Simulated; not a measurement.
# GeIrTb, HSE06: a self-consistent calculation at fixed positions

Program: an electronic-structure code (development build), plane waves with its own PAW datasets. The cell is a known structure type with other elements put in, at an estimated volume. It was generated, and needn't be a real material.

## Input

Lengths are in Å, energies in eV and positions fractional. Keys for the starting density, mixing and convergence are left out.

```yaml
crystal:
  lattice:
    - [0.0, 3.049649, 3.049649]
    - [3.049649, 0.0, 3.049649]
    - [3.049649, 3.049649, 0.0]
  atoms:
    - { symbol: Ge, position: [0.0, 0.0, 0.0] }
    - { symbol: Ir, position: [0.25, 0.25, 0.25] }
    - { symbol: Tb, position: [0.5, 0.5, 0.5] }
kpoints:
  mp_grid: { grid: [3, 3, 3], shift: [0, 0, 0] }
magnetization:
  spin_polarized: false
scf:
  occupations: { method: fermi_dirac }
hamiltonian:
  pseudopotentials: { kind: paw }
  xc: hse06
basis:
  ecutwfc: 420
```

## Result

The hybrid ran on the mesh above. Its free energy and density were then corrected to a 5×5×5 mesh, by adding the change that a PBE run showed between the two meshes.

- Free energy: -26172.8009 eV per cell, -8724.2670 eV per atom (its zero depends on the PAW datasets)
- Valence electrons: 50
- Spin: not polarised

Electrons near each atom are the smooth valence density's integral over a sphere (radii in Å: Ge 1.40, Ir 1.40, Tb 1.40). The spheres may overlap, only waves up to 11 Å⁻¹ are summed, and the values aren't ionic charges.

| Atom | Electrons |
|---|---|
| Ge 1 | 13.07 |
| Ir 2 | 16.46 |
| Tb 3 | 17.13 |

Long-wave Fourier components of the smooth valence density, as the integral over the cell of the density times exp(-iG·r), in electrons:

| h k l | d, Å | Re | Im |
|---|---|---|---|
| 0 0 1 | 3.521 | -2.42 | -11.5 |
| 0 1 0 | 3.521 | -2.42 | -11.5 |
| 1 0 0 | 3.521 | -2.42 | -11.5 |
| 1 1 1 | 3.521 | -2.42 | 11.5 |
| 0 1 1 | 3.050 | 11.2 | 0.00 |
| 1 0 1 | 3.050 | 11.2 | 0.00 |
| 1 1 0 | 3.050 | 11.2 | 0.00 |
| 0 1 -1 | 2.156 | 22.5 | 0.00 |
| 1 0 -1 | 2.156 | 22.5 | 0.00 |
| 1 1 2 | 2.156 | 22.5 | 0.00 |
| 1 -1 0 | 2.156 | 22.5 | 0.00 |
| 1 2 1 | 2.156 | 22.5 | 0.00 |
| 2 1 1 | 2.156 | 22.5 | 0.00 |
| 0 1 2 | 1.839 | 0.08 | 4.73 |

A later search on this cell and these settings reached a lower state, so the state above isn't the ground state. Spin polarisation was switched off, and a magnetic state may lie much lower.
